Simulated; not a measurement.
# Au4Se8Na4, r2SCAN: a self-consistent calculation at fixed positions

Program: an electronic-structure code (development build), plane waves with its own PAW datasets. The cell is a slab in vacuum. It was generated, and needn't be a real material.

## Input

Lengths are in Å, energies in eV and positions fractional. Keys for the starting density, mixing and convergence are left out.

```yaml
crystal:
  lattice:
    - [7.023743, 0.0, 0.0]
    - [-0.307611, 8.344994, 0.0]
    - [0.0, 0.0, 15.987109]
  atoms:
    - { symbol: Au, position: [0.20714, 0.631791, 0.050241] }
    - { symbol: Au, position: [0.64496, 0.110313, 0.255921] }
    - { symbol: Au, position: [0.756912, 0.355814, 0.040647] }
    - { symbol: Au, position: [0.079334, 0.852455, 0.253523] }
    - { symbol: Se, position: [0.339416, 0.808749, 0.152237] }
    - { symbol: Se, position: [0.505296, 0.32567, 0.154982] }
    - { symbol: Se, position: [0.398997, 0.150641, 0.362022] }
    - { symbol: Se, position: [0.227186, 0.646386, 0.358616] }
    - { symbol: Na, position: [0.12561, 0.354465, 0.255108] }
    - { symbol: Na, position: [0.693385, 0.849089, 0.044335] }
    - { symbol: Na, position: [0.585016, 0.63024, 0.250286] }
    - { symbol: Na, position: [0.247691, 0.147082, 0.044042] }
    - { symbol: Se, position: [0.895096, 0.577083, 0.130872] }
    - { symbol: Se, position: [0.936171, 0.060799, 0.168291] }
    - { symbol: Se, position: [0.812751, 0.387989, 0.36678] }
    - { symbol: Se, position: [0.814848, 0.894815, 0.346397] }
kpoints:
  mp_grid: { grid: [3, 2, 1], shift: [0.0, 0.0, 0.0] }
magnetization:
  spin_polarized: false
scf:
  occupations: { method: methfessel_paxton, width: 0.0178 }
  lower_state_search: "off"
hamiltonian:
  pseudopotentials: { kind: paw }
  xc: r2scan
basis:
  ecutwfc: 500
```

## Result

- Free energy: -102433.6607 eV per cell, -6402.1038 eV per atom (its zero depends on the PAW datasets)
- Energy extrapolated to zero smearing: -102433.6608 eV per cell
- Valence electrons: 240
- k-points at the start of the run: 4
- Spin: not polarised

Electrons near each atom are the smooth valence density's integral over a sphere (radii in Å: Au 1.40, Se 1.40, Na 1.40). The spheres may overlap, only waves up to 11 Å⁻¹ are summed, and the values aren't ionic charges.

| Atom | Electrons |
|---|---|
| Au 1 | 17.82 |
| Au 2 | 17.84 |
| Au 3 | 17.76 |
| Au 4 | 17.95 |
| Se 5 | 15.15 |
| Se 6 | 14.94 |
| Se 7 | 14.79 |
| Se 8 | 14.76 |
| Na 9 | 8.24 |
| Na 10 | 8.14 |
| Na 11 | 8.26 |
| Na 12 | 8.14 |
| Se 13 | 14.95 |
| Se 14 | 15.08 |
| Se 15 | 14.62 |
| Se 16 | 14.90 |

Long-wave Fourier components of the smooth valence density, as the integral over the cell of the density times exp(-iG·r), in electrons:

| h k l | d, Å | Re | Im |
|---|---|---|---|
| 0 0 1 | 15.987 | 47.7 | -171 |
| 0 1 0 | 8.345 | -0.64 | 2.86 |
| 0 0 2 | 7.994 | -39.9 | -23.0 |
| 0 1 1 | 7.398 | -11.0 | -7.79 |
| 0 1 -1 | 7.398 | -18.5 | 14.9 |
| 1 0 0 | 7.019 | 10.3 | 10.4 |
| 1 0 1 | 6.427 | 11.0 | -6.97 |
| 1 0 -1 | 6.427 | -4.41 | 7.67 |
| 0 1 2 | 5.772 | -24.1 | 5.67 |
| 0 1 -2 | 5.772 | -35.3 | -13.0 |
| 1 -1 0 | 5.472 | -37.8 | -22.4 |
| 0 0 3 | 5.329 | 32.1 | -29.0 |
| 1 1 0 | 5.277 | 28.8 | 27.5 |
| 1 0 2 | 5.274 | -4.41 | -5.44 |

This state isn't known to be the ground state.
